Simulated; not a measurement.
# PdDy2Si4Al6, r2SCAN: a self-consistent calculation at fixed positions

Program: an electronic-structure code (development build), plane waves with its own PAW datasets. The cell is a known structure type with other elements put in, then strained and with its atoms displaced. It was generated, and needn't be a real material.

## Input

Lengths are in Å, energies in eV and positions fractional. Keys for the starting density, mixing and convergence are left out.

```yaml
crystal:
  lattice:
    - [4.169723, -0.001979, 5.1e-05]
    - [-2.086575, 3.620795, 0.003242]
    - [-2.08523, 1.222684, 16.740593]
  atoms:
    - { symbol: Pd, position: [0.001939, 0.039521, 0.005713] }
    - { symbol: Dy, position: [0.409399, 0.577824, 0.299734] }
    - { symbol: Dy, position: [0.626109, 0.465142, 0.695883] }
    - { symbol: Si, position: [0.142942, 0.88372, 0.400239] }
    - { symbol: Si, position: [0.861284, 0.09455, 0.598683] }
    - { symbol: Si, position: [0.785912, 0.318607, 0.202046] }
    - { symbol: Si, position: [0.261512, 0.780045, 0.795912] }
    - { symbol: Al, position: [0.672158, 0.300821, 0.040269] }
    - { symbol: Al, position: [0.28801, 0.718277, 0.956605] }
    - { symbol: Al, position: [0.041111, 0.943601, 0.155374] }
    - { symbol: Al, position: [0.988248, 0.075428, 0.85527] }
    - { symbol: Al, position: [0.804004, 0.216035, 0.429024] }
    - { symbol: Al, position: [0.276362, 0.874932, 0.551455] }
kpoints:
  mp_grid: { grid: [5, 5, 1], shift: [0.0, 0.0, 0.5] }
magnetization:
  spin_polarized: false
scf:
  occupations: { method: fermi_dirac }
  lower_state_search: standard
hamiltonian:
  pseudopotentials: { kind: paw }
  xc: r2scan
basis:
  ecutwfc: 500
```

## Result

- Free energy: -34015.9192 eV per cell, -2616.6092 eV per atom (its zero depends on the PAW datasets)
- Energy extrapolated to zero smearing: -34015.5830 eV per cell
- Valence electrons: 92
- k-points at the start of the run: 13
- Spin: not polarised

Electrons near each atom are the smooth valence density's integral over a sphere (radii in Å: Pd 1.40, Dy 1.40, Si 1.40, Al 1.40). The spheres may overlap, only waves up to 11 Å⁻¹ are summed, and the values aren't ionic charges.

| Atom | Electrons |
|---|---|
| Pd 1 | 17.82 |
| Dy 2 | 17.93 |
| Dy 3 | 17.90 |
| Si 4 | 3.61 |
| Si 5 | 3.56 |
| Si 6 | 3.53 |
| Si 7 | 3.45 |
| Al 8 | 2.37 |
| Al 9 | 2.27 |
| Al 10 | 2.19 |
| Al 11 | 2.11 |
| Al 12 | 2.18 |
| Al 13 | 2.20 |

Long-wave Fourier components of the smooth valence density, as its integral over the cell times exp(-iG·r), in electrons:

| h k l | d, Å | Re | Im |
|---|---|---|---|
| 0 0 1 | 16.739 | 4.72 | -1.20 |
| 0 0 2 | 8.370 | -9.87 | -1.49 |
| 0 0 3 | 5.580 | 38.9 | -0.43 |
| 0 0 4 | 4.185 | 19.7 | -1.31 |
| 0 1 0 | 3.610 | -9.09 | 0.33 |
| 1 -1 -1 | 3.606 | -12.3 | 2.76 |
| 1 0 0 | 3.603 | -4.83 | 1.93 |
| 0 1 1 | 3.584 | 25.4 | -4.69 |
| 1 -1 0 | 3.577 | 22.4 | 2.51 |
| 1 0 -1 | 3.575 | 33.1 | -2.17 |
| 0 1 -1 | 3.476 | 11.7 | -3.80 |
| 1 -1 -2 | 3.474 | 14.7 | 4.58 |
| 1 0 1 | 3.472 | 4.38 | -0.38 |
| 0 1 2 | 3.407 | 25.0 | -5.46 |

This state isn't known to be the ground state.
